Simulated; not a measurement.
# Pt12Hf4, PBE: a self-consistent calculation at fixed positions

Program: an electronic-structure code (development build), plane waves with its own PAW datasets. The cell is strained, with displaced atoms. It was generated, and needn't be a real material.

## Input

Lengths are in Å, energies in eV and positions fractional. Keys for the starting density, mixing and convergence are left out.

```yaml
crystal:
  lattice:
    - [5.928975, 0.038285, -0.122485]
    - [-2.931332, 4.732826, 0.13622]
    - [-0.200113, 0.141447, 9.370542]
  atoms:
    - { symbol: Pt, position: [0.497467, 0.990859, 0.010224] }
    - { symbol: Pt, position: [0.449784, 0.482688, 0.49059] }
    - { symbol: Pt, position: [0.96544, 0.449412, 0.023516] }
    - { symbol: Pt, position: [0.419118, 0.943525, 0.523401] }
    - { symbol: Pt, position: [0.519924, 0.501582, 0.014199] }
    - { symbol: Pt, position: [0.008755, 0.514779, 0.490512] }
    - { symbol: Hf, position: [0.299814, 0.605922, 0.221836] }
    - { symbol: Hf, position: [0.713019, 0.379135, 0.76748] }
    - { symbol: Hf, position: [0.954488, 0.96299, 0.986938] }
    - { symbol: Hf, position: [0.010071, 0.996725, 0.499575] }
    - { symbol: Pt, position: [0.859598, 0.670572, 0.259935] }
    - { symbol: Pt, position: [0.196279, 0.932556, 0.747956] }
    - { symbol: Pt, position: [0.322738, 0.143922, 0.265323] }
    - { symbol: Pt, position: [0.116764, 0.262334, 0.722822] }
    - { symbol: Pt, position: [0.849811, 0.175417, 0.243124] }
    - { symbol: Pt, position: [0.717972, 0.835012, 0.763014] }
kpoints:
  mp_grid: { grid: [4, 4, 2], shift: [0.5, 0.5, 0.5] }
magnetization:
  spin_polarized: false
scf:
  occupations: { method: fermi_dirac }
  lower_state_search: "off"
hamiltonian:
  pseudopotentials: { kind: paw }
  xc: pbe
basis:
  ecutwfc: 420
```

## Result

- Free energy: -213166.5639 eV per cell, -13322.9102 eV per atom (its zero depends on the PAW datasets)
- Energy extrapolated to zero smearing: -213166.4640 eV per cell
- Valence electrons: 320
- k-points at the start of the run: 16
- Spin: not polarised

Electrons near each atom are the smooth valence density's integral over a sphere (radii in Å: Pt 1.40, Hf 1.40). The spheres may overlap, only waves up to 11 Å⁻¹ are summed, and the values aren't ionic charges.

| Atom | Electrons |
|---|---|
| Pt 1 | 17.14 |
| Pt 2 | 17.12 |
| Pt 3 | 17.43 |
| Pt 4 | 17.27 |
| Pt 5 | 17.19 |
| Pt 6 | 17.29 |
| Hf 7 | 24.37 |
| Hf 8 | 24.06 |
| Hf 9 | 24.37 |
| Hf 10 | 24.45 |
| Pt 11 | 17.19 |
| Pt 12 | 17.79 |
| Pt 13 | 17.14 |
| Pt 14 | 17.87 |
| Pt 15 | 17.30 |
| Pt 16 | 17.51 |

Long-wave Fourier components of the smooth valence density, as its integral over the cell times exp(-iG·r), in electrons:

| h k l | d, Å | Re | Im |
|---|---|---|---|
| 0 0 1 | 9.361 | 3.23 | -2.65 |
| 1 0 0 | 5.060 | 28.7 | -1.86 |
| 1 -1 0 | 4.995 | 19.4 | -5.43 |
| 0 1 0 | 4.750 | 9.02 | -2.45 |
| 0 0 2 | 4.681 | 1.30 | -8.01 |
| 1 -1 -1 | 4.505 | -22.8 | -4.54 |
| 1 0 -1 | 4.488 | 13.8 | 24.0 |
| 1 0 1 | 4.415 | -28.0 | 29.0 |
| 1 -1 1 | 4.314 | 14.3 | 16.8 |
| 0 1 1 | 4.290 | 7.06 | 19.3 |
| 0 1 -1 | 4.183 | -13.2 | -18.5 |
| 1 -1 -2 | 3.508 | -4.95 | -5.48 |
| 1 0 -2 | 3.470 | 19.0 | -7.63 |
| 1 0 2 | 3.403 | -9.88 | -0.95 |

This state isn't known to be the ground state.
